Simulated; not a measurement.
# Ba4O8Cd3Pd, r2SCAN: a self-consistent calculation at fixed positions

Program: an electronic-structure code (development build), plane waves with its own PAW datasets. The cell is a crystal's, with a point defect. It was generated, and needn't be a real material.

## Input

Lengths are in Å, energies in eV and positions fractional. Keys for the starting density, mixing and convergence are left out.

```yaml
crystal:
  lattice:
    - [3.633907, -0.010095, -0.013836]
    - [-0.017012, 6.089073, 0.012489]
    - [-0.045175, 0.024196, 11.706892]
  atoms:
    - { symbol: Ba, position: [0.263077, 0.095415, 0.12012] }
    - { symbol: Ba, position: [0.789151, 0.393517, 0.634863] }
    - { symbol: Ba, position: [0.783845, 0.906614, 0.856653] }
    - { symbol: Ba, position: [0.202752, 0.608232, 0.337241] }
    - { symbol: O, position: [0.276455, 0.241092, 0.4787] }
    - { symbol: O, position: [0.721665, 0.229842, 0.969144] }
    - { symbol: O, position: [0.853828, 0.714455, 0.538062] }
    - { symbol: O, position: [0.181391, 0.7524, 0.014113] }
    - { symbol: O, position: [0.312212, 0.634843, 0.738124] }
    - { symbol: O, position: [0.747916, 0.904645, 0.232091] }
    - { symbol: O, position: [0.752959, 0.332168, 0.242914] }
    - { symbol: O, position: [0.166912, 0.12197, 0.742479] }
    - { symbol: Cd, position: [0.297345, 0.89118, 0.596212] }
    - { symbol: Cd, position: [0.816837, 0.6035, 0.138816] }
    - { symbol: Cd, position: [0.697899, 0.100437, 0.383621] }
    - { symbol: Pd, position: [0.239465, 0.403153, 0.885801] }
kpoints:
  mp_grid: { grid: [5, 3, 2], shift: [0.0, 0.0, 0.5] }
magnetization:
  spin_polarized: false
scf:
  occupations: { method: fermi_dirac }
  lower_state_search: "off"
hamiltonian:
  pseudopotentials: { kind: paw }
  xc: r2scan
basis:
  ecutwfc: 500
```

## Result

- Free energy: -60201.4421 eV per cell, -3762.5901 eV per atom (its zero depends on the PAW datasets)
- Energy extrapolated to zero smearing: -60201.3551 eV per cell
- Valence electrons: 166
- k-points at the start of the run: 15
- Spin: not polarised

Electrons near each atom are the smooth valence density's integral over a sphere (radii in Å: Ba 1.40, O 0.95, Cd 1.40, Pd 1.40). The spheres may overlap, only waves up to 11 Å⁻¹ are summed, and the values aren't ionic charges.

| Atom | Electrons |
|---|---|
| Ba 1 | 7.54 |
| Ba 2 | 7.56 |
| Ba 3 | 7.56 |
| Ba 4 | 7.47 |
| O 5 | 5.61 |
| O 6 | 5.59 |
| O 7 | 5.68 |
| O 8 | 5.60 |
| O 9 | 5.61 |
| O 10 | 5.72 |
| O 11 | 5.71 |
| O 12 | 5.64 |
| Cd 13 | 18.81 |
| Cd 14 | 18.96 |
| Cd 15 | 18.86 |
| Pd 16 | 16.94 |

Long-wave Fourier components of the smooth valence density, as its integral over the cell times exp(-iG·r), in electrons:

| h k l | d, Å | Re | Im |
|---|---|---|---|
| 0 0 1 | 11.707 | -2.88 | -3.93 |
| 0 1 0 | 6.089 | 3.78 | 0.77 |
| 0 0 2 | 5.853 | 0.68 | -4.83 |
| 0 1 1 | 5.411 | -24.1 | -0.99 |
| 0 1 -1 | 5.393 | -23.1 | -0.60 |
| 0 1 2 | 4.228 | 36.9 | 1.96 |
| 0 1 -2 | 4.211 | -24.7 | -4.00 |
| 0 0 3 | 3.902 | -6.73 | 9.64 |
| 1 0 0 | 3.634 | 4.96 | 1.00 |
| 1 0 -1 | 3.478 | -29.0 | 3.26 |
| 1 0 1 | 3.463 | 48.1 | -0.01 |
| 0 1 3 | 3.292 | 7.77 | -8.68 |
| 0 1 -3 | 3.279 | 19.3 | -1.27 |
| 1 -1 0 | 3.128 | -15.3 | -6.15 |

This state isn't known to be the ground state.
